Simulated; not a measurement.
# Cd2F4, a composed functional: a self-consistent calculation at fixed positions

Program: an electronic-structure code (development build), plane waves with its own PAW datasets. The cell is a known structure type with other elements put in, at an estimated volume, with no exact symmetry. It was generated, and needn't be a real material.

## Input

Lengths are in Å, energies in eV and positions fractional. Keys for the starting density, mixing and convergence are left out.

```yaml
crystal:
  lattice:
    - [5.04734581, -0.01569304, -0.01028469]
    - [-0.01569304, 5.02070109, -0.008648]
    - [-0.0068515, -0.00576169, 3.34768657]
  atoms:
    - { symbol: Cd, position: [0.006508, 0.99593, 0.028506] }
    - { symbol: Cd, position: [0.505595, 0.476122, 0.498492] }
    - { symbol: F, position: [0.307371, 0.299974, 0.04059] }
    - { symbol: F, position: [0.197182, 0.81508, 0.526215] }
    - { symbol: F, position: [0.709839, 0.700076, 0.987469] }
    - { symbol: F, position: [0.7895, 0.187909, 0.490595] }
kpoints:
  mp_grid: { grid: [4, 4, 5], shift: [0.0, 0.5, 0.0] }
magnetization:
  spin_polarized: false
scf:
  occupations: { method: fermi_dirac, width: 0.0195 }
  lower_state_search: "off"
hamiltonian:
  pseudopotentials: { kind: paw }
  xc: { exchange: r2scan, correlation: pbesol }
basis:
  ecutwfc: 500
```

## Result

- Free energy: -19801.9411 eV per cell, -3300.3235 eV per atom (its zero depends on the PAW datasets)
- Energy extrapolated to zero smearing: -19801.9411 eV per cell
- Valence electrons: 68
- k-points at the start of the run: 40
- Spin: not polarised

Electrons near each atom are the smooth valence density's integral over a sphere (radii in Å: Cd 1.40, F 0.96). The spheres may overlap, only waves up to 11 Å⁻¹ are summed, and the values aren't ionic charges.

| Atom | Electrons |
|---|---|
| Cd 1 | 18.83 |
| Cd 2 | 18.81 |
| F 3 | 6.80 |
| F 4 | 6.78 |
| F 5 | 6.77 |
| F 6 | 6.80 |

Long-wave Fourier components of the smooth valence density, as its integral over the cell times exp(-iG·r), in electrons:

| h k l | d, Å | Re | Im |
|---|---|---|---|
| 1 0 0 | 5.047 | -0.20 | 0.29 |
| 0 1 0 | 5.021 | 1.25 | -2.10 |
| 1 -1 0 | 3.571 | 32.1 | -4.83 |
| 1 1 0 | 3.548 | 31.6 | 2.36 |
| 0 0 1 | 3.348 | -0.34 | -3.09 |
| 1 0 -1 | 2.795 | 20.0 | 0.76 |
| 0 1 -1 | 2.790 | 20.7 | 4.14 |
| 1 0 1 | 2.784 | 18.7 | -2.42 |
| 0 1 1 | 2.781 | 15.2 | 0.83 |
| 2 0 0 | 2.524 | 7.42 | -1.62 |
| 0 2 0 | 2.510 | 8.29 | 4.23 |
| 1 -1 -1 | 2.443 | 16.4 | 4.57 |
| 1 -1 1 | 2.442 | 17.5 | -2.16 |
| 1 1 -1 | 2.442 | -18.5 | -0.46 |

This state isn't known to be the ground state.
